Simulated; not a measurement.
# SeTb, PBE +U with spin-orbit coupling: a self-consistent calculation at fixed positions

Program: an electronic-structure code (development build), plane waves with its own PAW datasets. The cell is a known structure type with other elements put in, at an estimated volume. It was generated, and needn't be a real material.

## Input

Lengths are in Å, energies in eV and positions fractional. Keys for the starting density, mixing and convergence are left out.

```yaml
crystal:
  lattice:
    - [0.0, 2.869242, 2.869242]
    - [2.869242, 0.0, 2.869242]
    - [2.869242, 2.869242, 0.0]
  atoms:
    - { symbol: Se, position: [0.5, 0.5, 0.5] }
    - { symbol: Tb, position: [0.0, 0.0, 0.0], spin: 6, spin_axis: [0.70711, 0.70711, 0.0] }
kpoints:
  mp_grid: { grid: [5, 5, 5], shift: [0.0, 0.0, 0.0] }
magnetization:
  noncollinear: true
  spin_orbit: true
scf:
  occupations: { method: fermi_dirac }
hamiltonian:
  pseudopotentials: { kind: paw_fr }
  xc: pbe
  hubbard:
    sites: [{ species: Tb, l: f, u_eff: 3.7 }]
    projectors: all-electron-ortho-atomic
basis:
  ecutwfc: 420
```

## Result

- Free energy: -15427.2484 eV per cell, -7713.6242 eV per atom (its zero depends on the PAW datasets)
- Energy extrapolated to zero smearing: -15427.2196 eV per cell
- Valence electrons: 35
- k-points at the start of the run: 27
- Spin: spinor wavefunctions
- Total spin moment of the cell: about (4.1, 4.1, 0.0) μB

Electrons near each atom are the smooth valence density's integral over a sphere (radii in Å: Se 1.40, Tb 1.40). The spheres may overlap, only waves up to 11 Å⁻¹ are summed, and the values aren't ionic charges. The spin moments are the program's own, under a smooth weight round each atom that overlaps its neighbours', so an atom can show some of a neighbour's spin and they needn't add up to the total.

| Atom | Electrons | Spin moment (x, y, z), μB |
|---|---|---|
| Se 1 | 15.25 | -0.01, -0.01, 0.00 |
| Tb 2 | 16.77 | 3.91, 3.91, 0.00 |

Eigenvalues of the Hubbard occupation matrices (spin and orbital together):

- Tb 2 4f: 0.01 0.01 0.01 0.01 0.01 0.20 1.00 1.00 1.00 1.00 1.00 1.00 1.00 1.00

Long-wave Fourier components of the smooth valence density, as its integral over the cell times exp(-iG·r), in electrons:

| h k l | d, Å | Re | Im |
|---|---|---|---|
| 0 0 1 | 3.313 | 0.78 | 0.00 |
| 0 1 0 | 3.313 | 0.78 | 0.00 |
| 1 0 0 | 3.313 | 0.78 | 0.00 |
| 1 1 1 | 3.313 | 0.78 | 0.00 |
| 0 1 1 | 2.869 | 21.7 | 0.00 |
| 1 0 1 | 2.869 | 21.7 | 0.00 |
| 1 1 0 | 2.869 | 21.7 | 0.00 |
| 0 1 -1 | 2.029 | 15.7 | 0.00 |
| 1 0 -1 | 2.029 | 15.7 | 0.00 |
| 1 1 2 | 2.029 | 15.7 | 0.00 |
| 1 2 1 | 2.029 | 15.7 | 0.00 |
| 1 -1 0 | 2.029 | 15.7 | 0.00 |
| 2 1 1 | 2.029 | 15.7 | 0.00 |
| 0 1 2 | 1.730 | -0.49 | 0.00 |

This state isn't known to be the ground state. An open f shell has many self-consistent states, and a run often ends in a higher one.
